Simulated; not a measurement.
# Sr, a composed functional: a self-consistent calculation at fixed positions

Program: an electronic-structure code (development build), plane waves with its own PAW datasets. The cell matches entry 9012760 of the Crystallography Open Database, at 1.017 times its volume per atom.

## Input

Lengths are in Å, energies in eV and positions fractional. Keys for the starting density, mixing and convergence are left out.

```yaml
crystal:
  lattice:
    - [-2.433611, 2.433611, 2.433611]
    - [2.433611, -2.433611, 2.433611]
    - [2.433611, 2.433611, -2.433611]
  atoms:
    - { symbol: Sr, position: [0.0, 0.0, 0.0] }
kpoints:
  mp_grid: { grid: [5, 5, 5], shift: [0.5, 0.5, 0.5] }
magnetization:
  spin_polarized: false
scf:
  occupations: { method: fermi_dirac }
  lower_state_search: "off"
hamiltonian:
  pseudopotentials: { kind: paw }
  xc: { exchange: b88, correlation: pbe }
basis:
  ecutwfc: 420
```

## Result

- Free energy: -3557.4506 eV per cell, -3557.4506 eV per atom (its zero depends on the PAW datasets)
- Energy extrapolated to zero smearing: -3557.4227 eV per cell
- Valence electrons: 10
- k-points at the start of the run: 10
- Spin: not polarised

Electrons near each atom are the smooth valence density's integral over a sphere (radii in Å: Sr 1.40). The spheres may overlap, only waves up to 11 Å⁻¹ are summed, and the values aren't ionic charges.

| Atom | Electrons |
|---|---|
| Sr 1 | 7.95 |

Long-wave Fourier components of the smooth valence density, as its integral over the cell times exp(-iG·r), in electrons:

| h k l | d, Å | Re | Im |
|---|---|---|---|
| 0 0 1 | 3.442 | 5.26 | 0.00 |
| 0 1 0 | 3.442 | 5.26 | 0.00 |
| 0 1 -1 | 3.442 | 5.26 | 0.00 |
| 1 0 0 | 3.442 | 5.26 | 0.00 |
| 1 0 -1 | 3.442 | 5.26 | 0.00 |
| 1 -1 0 | 3.442 | 5.26 | 0.00 |
| 1 1 -1 | 2.434 | 3.54 | 0.00 |
| 1 -1 1 | 2.434 | 3.54 | 0.00 |
| 1 -1 -1 | 2.434 | 3.54 | 0.00 |
| 0 1 1 | 1.987 | 2.32 | 0.00 |
| 0 1 -2 | 1.987 | 2.32 | 0.00 |
| 0 2 -1 | 1.987 | 2.32 | 0.00 |
| 1 0 1 | 1.987 | 2.32 | 0.00 |
| 1 0 -2 | 1.987 | 2.32 | 0.00 |

This state isn't known to be the ground state.
